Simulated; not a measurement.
# Al2HgSe4, r2SCAN: a self-consistent calculation at fixed positions

Program: an electronic-structure code (development build), plane waves with its own PAW datasets. The cell is strained, with displaced atoms. It was generated, and needn't be a real material.

## Input

Lengths are in Å, energies in eV and positions fractional. Keys for the starting density, mixing and convergence are left out.

```yaml
crystal:
  lattice:
    - [0.029188, 5.855233, 0.009443]
    - [5.796907, 0.029188, 0.019923]
    - [2.894304, 2.933326, -5.471071]
  atoms:
    - { symbol: Al, position: [0.769626, 0.241855, 0.49433] }
    - { symbol: Hg, position: [0.042719, 0.018988, 0.945765] }
    - { symbol: Se, position: [0.40919, 0.480402, 0.694318] }
    - { symbol: Se, position: [0.633296, 0.18545, 0.226312] }
    - { symbol: Se, position: [0.886318, 0.857215, 0.714057] }
    - { symbol: Se, position: [0.110107, 0.593708, 0.299833] }
    - { symbol: Al, position: [0.443117, 0.451319, 0.972341] }
kpoints:
  mp_grid: { grid: [4, 4, 4], shift: [0.0, 0.0, 0.5] }
magnetization:
  spin_polarized: false
scf:
  occupations: { method: fermi_dirac }
  lower_state_search: "off"
hamiltonian:
  pseudopotentials: { kind: paw }
  xc: r2scan
basis:
  ecutwfc: 500
```

## Result

- Free energy: -36824.1126 eV per cell, -5260.5875 eV per atom (its zero depends on the PAW datasets)
- Energy extrapolated to zero smearing: -36824.1125 eV per cell
- Valence electrons: 90
- k-points at the start of the run: 32
- Spin: not polarised

Electrons near each atom are the smooth valence density's integral over a sphere (radii in Å: Al 1.40, Hg 1.40, Se 1.40). The spheres may overlap, only waves up to 11 Å⁻¹ are summed, and the values aren't ionic charges.

| Atom | Electrons |
|---|---|
| Al 1 | 2.11 |
| Hg 2 | 18.50 |
| Se 3 | 15.30 |
| Se 4 | 15.11 |
| Se 5 | 15.04 |
| Se 6 | 15.05 |
| Al 7 | 2.59 |

Long-wave Fourier components of the smooth valence density, as its integral over the cell times exp(-iG·r), in electrons:

| h k l | d, Å | Re | Im |
|---|---|---|---|
| 0 0 1 | 5.486 | 5.81 | 5.47 |
| 1 0 0 | 5.172 | 15.1 | -0.35 |
| 1 0 1 | 5.159 | 12.2 | 2.00 |
| 0 1 0 | 5.140 | 4.00 | 0.12 |
| 0 1 1 | 5.111 | 7.64 | -0.52 |
| 1 1 1 | 4.140 | 16.6 | -0.58 |
| 1 -1 0 | 4.099 | 14.3 | -1.57 |
| 1 1 0 | 3.316 | 23.6 | 35.8 |
| 1 1 2 | 3.293 | 11.8 | -39.7 |
| 1 -1 1 | 3.288 | 4.91 | 43.2 |
| 1 -1 -1 | 3.279 | 14.0 | -51.3 |
| 1 0 -1 | 3.106 | 7.47 | -2.53 |
| 0 1 -1 | 3.103 | 28.0 | -11.0 |
| 1 0 2 | 3.097 | 17.4 | 10.6 |

This state isn't known to be the ground state.
